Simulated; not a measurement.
# V5Se8Cu, PBE: a self-consistent calculation at fixed positions

Program: an electronic-structure code (development build), plane waves with its own PAW datasets. The cell is a known structure type with other elements put in, then strained and with its atoms displaced. It was generated, and needn't be a real material.

## Input

Lengths are in Å, energies in eV and positions fractional. Keys for the starting density, mixing and convergence are left out.

```yaml
crystal:
  lattice:
    - [0.003267, 3.305037, -0.00365]
    - [8.827732, -1.643868, 0.01158]
    - [2.067552, 0.011132, -8.304603]
  atoms:
    - { symbol: V, position: [0.492441, 0.996877, 0.494397] }
    - { symbol: Se, position: [0.263018, 0.520289, 0.657317] }
    - { symbol: Se, position: [0.746443, 0.481306, 0.340941] }
    - { symbol: Se, position: [0.584231, 0.175728, 0.680674] }
    - { symbol: Se, position: [0.411648, 0.829235, 0.315496] }
    - { symbol: V, position: [0.147674, 0.292142, 0.50081] }
    - { symbol: V, position: [0.836348, 0.705558, 0.488103] }
    - { symbol: Cu, position: [0.021511, 0.001597, 0.008336] }
    - { symbol: Se, position: [0.651879, 0.314583, 0.998197] }
    - { symbol: Se, position: [0.345856, 0.678408, 0.004542] }
    - { symbol: V, position: [0.763699, 0.578461, 0.849658] }
    - { symbol: V, position: [0.216256, 0.420411, 0.147261] }
    - { symbol: Se, position: [0.916163, 0.859773, 0.686436] }
    - { symbol: Se, position: [0.081032, 0.150538, 0.314067] }
kpoints:
  mp_grid: { grid: [6, 2, 2], shift: [0.0, 0.0, 0.0] }
magnetization:
  spin_polarized: false
scf:
  occupations: { method: methfessel_paxton, width: 0.0152 }
  lower_state_search: "off"
hamiltonian:
  pseudopotentials: { kind: paw }
  xc: pbe
basis:
  ecutwfc: 420
```

## Result

- Free energy: -64946.0327 eV per cell, -4639.0023 eV per atom (its zero depends on the PAW datasets)
- Energy extrapolated to zero smearing: -64946.0326 eV per cell
- Valence electrons: 212
- k-points at the start of the run: 16
- Spin: not polarised

Electrons near each atom are the smooth valence density's integral over a sphere (radii in Å: V 1.40, Se 1.40, Cu 1.40). The spheres may overlap, only waves up to 11 Å⁻¹ are summed, and the values aren't ionic charges.

| Atom | Electrons |
|---|---|
| V 1 | 12.64 |
| Se 2 | 15.30 |
| Se 3 | 15.31 |
| Se 4 | 15.26 |
| Se 5 | 15.36 |
| V 6 | 12.73 |
| V 7 | 12.64 |
| Cu 8 | 17.92 |
| Se 9 | 15.25 |
| Se 10 | 15.26 |
| V 11 | 12.59 |
| V 12 | 12.66 |
| Se 13 | 15.30 |
| Se 14 | 15.42 |

Long-wave Fourier components of the smooth valence density, as its integral over the cell times exp(-iG·r), in electrons:

| h k l | d, Å | Re | Im |
|---|---|---|---|
| 0 1 0 | 8.570 | -7.55 | -1.01 |
| 0 0 1 | 8.307 | -14.1 | -2.56 |
| 0 1 1 | 6.844 | -17.0 | -0.99 |
| 0 1 -1 | 5.356 | -0.19 | 0.57 |
| 0 2 0 | 4.285 | 7.09 | -0.20 |
| 0 2 1 | 4.247 | 22.8 | -0.48 |
| 0 0 2 | 4.153 | 20.8 | -0.64 |
| 0 1 2 | 4.150 | -2.44 | -1.89 |
| 0 2 -1 | 3.482 | -5.25 | -1.34 |
| 0 1 -2 | 3.428 | 15.2 | 0.82 |
| 0 2 2 | 3.422 | 5.41 | -3.66 |
| 1 0 0 | 3.246 | 4.47 | -1.95 |
| 1 -1 0 | 3.244 | 11.8 | -0.73 |
| 1 0 1 | 3.074 | -12.1 | -4.33 |

This state isn't known to be the ground state.
